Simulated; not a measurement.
# Cd3Cu3La3, r2SCAN: a self-consistent calculation at fixed positions

Program: an electronic-structure code (development build), plane waves with its own PAW datasets. The cell is a known structure type with other elements put in, at an estimated volume. It was generated, and needn't be a real material.

## Input

Lengths are in Å, energies in eV and positions fractional. Keys for the starting density, mixing and convergence are left out.

```yaml
crystal:
  lattice:
    - [3.878456, 6.717681, 0.0]
    - [-3.878456, 6.717681, 0.0]
    - [0.0, 0.0, 4.103408]
  atoms:
    - { symbol: Cd, position: [0.75076, 0.24924, 0.5] }
    - { symbol: Cd, position: [0.24924, 0.0, 0.5] }
    - { symbol: Cd, position: [0.0, 0.75076, 0.5] }
    - { symbol: Cu, position: [0.0, 0.0, 0.0] }
    - { symbol: La, position: [0.40929, 0.59071, 0.0] }
    - { symbol: La, position: [0.59071, 0.0, 0.0] }
    - { symbol: La, position: [0.0, 0.40929, 0.0] }
    - { symbol: Cu, position: [0.6667, 0.6666, 0.5] }
    - { symbol: Cu, position: [0.3333, 0.3334, 0.5] }
kpoints:
  mp_grid: { grid: [3, 3, 5], shift: [0.0, 0.0, 0.0] }
magnetization:
  spin_polarized: false
scf:
  occupations: { method: fermi_dirac }
  lower_state_search: "off"
hamiltonian:
  pseudopotentials: { kind: paw }
  xc: r2scan
basis:
  ecutwfc: 500
```

## Result

- Free energy: -63494.9257 eV per cell, -7054.9917 eV per atom (its zero depends on the PAW datasets)
- Energy extrapolated to zero smearing: -63494.8209 eV per cell
- Valence electrons: 150
- k-points at the start of the run: 12
- Spin: not polarised

Electrons near each atom are the smooth valence density's integral over a sphere (radii in Å: Cd 1.40, Cu 1.40, La 1.40). The spheres may overlap, only waves up to 11 Å⁻¹ are summed, and the values aren't ionic charges.

| Atom | Electrons |
|---|---|
| Cd 1 | 18.77 |
| Cd 2 | 18.77 |
| Cd 3 | 18.77 |
| Cu 4 | 18.46 |
| La 5 | 8.20 |
| La 6 | 8.20 |
| La 7 | 8.20 |
| Cu 8 | 18.47 |
| Cu 9 | 18.47 |

Long-wave Fourier components of the smooth valence density, as the integral over the cell of the density times exp(-iG·r), in electrons:

| h k l | d, Å | Re | Im |
|---|---|---|---|
| 0 1 0 | 6.718 | 12.5 | 0.00 |
| 1 1 0 | 6.718 | 12.5 | 0.00 |
| 1 0 0 | 6.718 | 12.5 | 0.00 |
| 0 0 1 | 4.103 | -46.0 | 0.00 |
| 1 2 0 | 3.878 | 25.7 | -19.8 |
| 1 -1 0 | 3.878 | 25.7 | -19.8 |
| 2 1 0 | 3.878 | 25.7 | 19.8 |
| 0 1 1 | 3.502 | 12.8 | 0.00 |
| 0 1 -1 | 3.502 | 12.8 | 0.00 |
| 1 1 1 | 3.502 | 12.8 | 0.00 |
| 1 1 -1 | 3.502 | 12.8 | 0.00 |
| 1 0 1 | 3.502 | 12.8 | 0.00 |
| 1 0 -1 | 3.502 | 12.8 | 0.00 |
| 0 2 0 | 3.359 | -5.84 | 0.00 |

This state isn't known to be the ground state.
